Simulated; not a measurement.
# P2Pt6Zr2, PBE: a self-consistent calculation at fixed positions

Program: an electronic-structure code (development build), plane waves with its own PAW datasets. The cell is a known structure type with other elements put in, then strained and with its atoms displaced. It was generated, and needn't be a real material.

## Input

Lengths are in Å, energies in eV and positions fractional. Keys for the starting density, mixing and convergence are left out.

```yaml
crystal:
  lattice:
    - [2.85971, 4.976941, -0.013633]
    - [-2.888503, 4.993564, 0.001457]
    - [-0.014973, -0.006976, 5.700832]
  atoms:
    - { symbol: P, position: [0.335155, 0.338591, 0.510414] }
    - { symbol: P, position: [0.681268, 0.65756, 0.536245] }
    - { symbol: Pt, position: [0.533968, 0.462235, 0.248938] }
    - { symbol: Pt, position: [0.474279, 0.006864, 0.219483] }
    - { symbol: Pt, position: [0.001611, 0.486988, 0.204359] }
    - { symbol: Pt, position: [0.023105, 0.497866, 0.765807] }
    - { symbol: Pt, position: [0.518303, 0.998683, 0.769076] }
    - { symbol: Pt, position: [0.494805, 0.490467, 0.750942] }
    - { symbol: Zr, position: [0.990719, 0.003239, 0.000597] }
    - { symbol: Zr, position: [0.003051, 0.9959, 0.477075] }
kpoints:
  mp_grid: { grid: [4, 4, 3], shift: [0.0, 0.5, 0.5] }
magnetization:
  spin_polarized: false
scf:
  occupations: { method: gaussian, width: 0.0279 }
  lower_state_search: "off"
hamiltonian:
  pseudopotentials: { kind: paw }
  xc: pbe
basis:
  ecutwfc: 420
```

## Result

- Free energy: -85019.7959 eV per cell, -8501.9796 eV per atom (its zero depends on the PAW datasets)
- Energy extrapolated to zero smearing: -85019.7948 eV per cell
- Valence electrons: 142
- k-points at the start of the run: 24
- Spin: not polarised

Electrons near each atom are the smooth valence density's integral over a sphere (radii in Å: P 1.39, Pt 1.40, Zr 1.40). The spheres may overlap, only waves up to 11 Å⁻¹ are summed, and the values aren't ionic charges.

| Atom | Electrons |
|---|---|
| P 1 | 6.62 |
| P 2 | 6.17 |
| Pt 3 | 17.28 |
| Pt 4 | 17.16 |
| Pt 5 | 17.19 |
| Pt 6 | 17.59 |
| Pt 7 | 17.43 |
| Pt 8 | 17.56 |
| Zr 9 | 9.99 |
| Zr 10 | 10.00 |

Long-wave Fourier components of the smooth valence density, as its integral over the cell times exp(-iG·r), in electrons:

| h k l | d, Å | Re | Im |
|---|---|---|---|
| 0 0 1 | 5.701 | 3.72 | 0.34 |
| 0 1 0 | 4.992 | -14.8 | -6.31 |
| 1 1 0 | 4.985 | -14.7 | 2.97 |
| 1 0 0 | 4.967 | -14.3 | 0.20 |
| 0 1 1 | 3.762 | -2.34 | -2.87 |
| 1 1 -1 | 3.757 | -0.15 | 1.93 |
| 1 0 -1 | 3.756 | 2.29 | 1.70 |
| 0 1 -1 | 3.749 | 5.86 | 1.53 |
| 1 1 1 | 3.748 | -12.1 | -2.22 |
| 1 0 1 | 3.734 | 4.18 | -1.54 |
| 1 2 0 | 2.884 | -6.11 | -3.56 |
| 1 -1 0 | 2.874 | -7.12 | -3.04 |
| 2 1 0 | 2.870 | -6.54 | 3.65 |
| 0 0 2 | 2.850 | -45.7 | -4.59 |

This state isn't known to be the ground state.
